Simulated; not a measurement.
# Cu4Ga, PBE: a self-consistent calculation at fixed positions

Program: an electronic-structure code (development build), plane waves with its own PAW datasets. The cell is a crystal's, with a point defect. It was generated, and needn't be a real material.

## Input

Lengths are in Å, energies in eV and positions fractional. Keys for the starting density, mixing and convergence are left out.

```yaml
crystal:
  lattice:
    - [0.023663, 3.484125, 3.582534]
    - [3.467586, 0.010074, 3.596123]
    - [3.448562, 3.47869, 0.029098]
  atoms:
    - { symbol: Cu, position: [0.592483, 0.635078, 0.658914] }
    - { symbol: Cu, position: [0.135543, 0.636687, 0.603179] }
    - { symbol: Cu, position: [0.574875, 0.648337, 0.138976] }
    - { symbol: Cu, position: [0.640604, 0.102674, 0.637391] }
    - { symbol: Ga, position: [0.973702, 0.994431, 0.999367] }
kpoints:
  mp_grid: { grid: [5, 5, 5], shift: [0.5, 0.0, 0.5] }
magnetization:
  spin_polarized: false
scf:
  occupations: { method: fermi_dirac }
  lower_state_search: "off"
hamiltonian:
  pseudopotentials: { kind: paw }
  xc: pbe
basis:
  ecutwfc: 420
```

## Result

- Free energy: -30282.2913 eV per cell, -6056.4583 eV per atom (its zero depends on the PAW datasets)
- Energy extrapolated to zero smearing: -30282.2630 eV per cell
- Valence electrons: 89
- k-points at the start of the run: 63
- Spin: not polarised

Electrons near each atom are the smooth valence density's integral over a sphere (radii in Å: Cu 1.40, Ga 1.40). The spheres may overlap, only waves up to 11 Å⁻¹ are summed, and the values aren't ionic charges.

| Atom | Electrons |
|---|---|
| Cu 1 | 18.62 |
| Cu 2 | 18.67 |
| Cu 3 | 18.67 |
| Cu 4 | 18.60 |
| Ga 5 | 11.67 |

Long-wave Fourier components of the smooth valence density, as its integral over the cell times exp(-iG·r), in electrons:

| h k l | d, Å | Re | Im |
|---|---|---|---|
| 1 1 1 | 4.063 | -11.5 | -22.1 |
| 0 1 0 | 4.048 | -7.70 | 28.1 |
| 1 0 0 | 4.027 | -17.4 | 18.2 |
| 0 0 1 | 4.019 | -11.5 | 23.3 |
| 1 1 0 | 3.575 | 16.0 | 2.16 |
| 1 0 1 | 3.476 | 2.08 | 1.44 |
| 0 1 1 | 3.446 | 9.01 | 0.55 |
| 2 1 1 | 2.498 | 6.63 | 5.46 |
| 1 2 1 | 2.496 | 8.11 | 0.43 |
| 0 1 -1 | 2.487 | 8.08 | -2.65 |
| 1 0 -1 | 2.466 | 8.22 | 3.88 |
| 1 1 2 | 2.449 | 8.22 | 5.69 |
| 1 -1 0 | 2.446 | 6.54 | 13.3 |
| 2 2 1 | 2.153 | 21.2 | -16.9 |

This state isn't known to be the ground state.
